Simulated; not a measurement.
# Sr2Zn2Bi2, r2SCAN: a self-consistent calculation at fixed positions

Program: an electronic-structure code (development build), plane waves with its own PAW datasets. The cell is a known structure type with other elements put in, then strained and with its atoms displaced. It was generated, and needn't be a real material.

## Input

Lengths are in Å, energies in eV and positions fractional. Keys for the starting density, mixing and convergence are left out.

```yaml
crystal:
  lattice:
    - [4.720941, -0.014473, 0.007115]
    - [-2.373004, 4.137315, 0.014214]
    - [0.012374, 0.035689, 8.187032]
  atoms:
    - { symbol: Sr, position: [0.969053, 0.994006, 0.999927] }
    - { symbol: Sr, position: [0.010273, 0.957967, 0.494705] }
    - { symbol: Zn, position: [0.354777, 0.702653, 0.260589] }
    - { symbol: Zn, position: [0.733428, 0.281313, 0.723193] }
    - { symbol: Bi, position: [0.391528, 0.679511, 0.767457] }
    - { symbol: Bi, position: [0.705902, 0.298595, 0.273152] }
kpoints:
  mp_grid: { grid: [5, 4, 3], shift: [0.0, 0.0, 0.5] }
magnetization:
  spin_polarized: false
scf:
  occupations: { method: fermi_dirac }
  lower_state_search: "off"
hamiltonian:
  pseudopotentials: { kind: paw }
  xc: r2scan
basis:
  ecutwfc: 500
```

## Result

- Free energy: -38585.6064 eV per cell, -6430.9344 eV per atom (its zero depends on the PAW datasets)
- Energy extrapolated to zero smearing: -38585.5429 eV per cell
- Valence electrons: 74
- k-points at the start of the run: 31
- Spin: not polarised

Electrons near each atom are the smooth valence density's integral over a sphere (radii in Å: Sr 1.40, Zn 1.40, Bi 1.40). The spheres may overlap, only waves up to 11 Å⁻¹ are summed, and the values aren't ionic charges.

| Atom | Electrons |
|---|---|
| Sr 1 | 8.09 |
| Sr 2 | 8.11 |
| Zn 3 | 11.35 |
| Zn 4 | 11.31 |
| Bi 5 | 13.10 |
| Bi 6 | 13.12 |

Long-wave Fourier components of the smooth valence density, as its integral over the cell times exp(-iG·r), in electrons:

| h k l | d, Å | Re | Im |
|---|---|---|---|
| 0 0 1 | 8.187 | -3.16 | -0.36 |
| 0 1 0 | 4.130 | -0.10 | 1.13 |
| 1 -1 0 | 4.109 | -14.1 | 8.48 |
| 0 0 2 | 4.093 | -26.5 | 3.74 |
| 1 0 0 | 4.088 | -5.64 | 6.28 |
| 0 1 1 | 3.700 | 0.84 | 1.46 |
| 1 -1 -1 | 3.675 | 7.30 | 2.38 |
| 0 1 -1 | 3.675 | 0.42 | 2.44 |
| 1 -1 1 | 3.670 | -1.28 | 6.58 |
| 1 0 1 | 3.667 | -1.34 | -1.88 |
| 1 0 -1 | 3.647 | 1.35 | -1.34 |
| 0 1 2 | 2.920 | 14.8 | 0.52 |
| 1 0 2 | 2.903 | 24.9 | -5.09 |
| 1 -1 -2 | 2.902 | 30.6 | -8.41 |

This state isn't known to be the ground state.
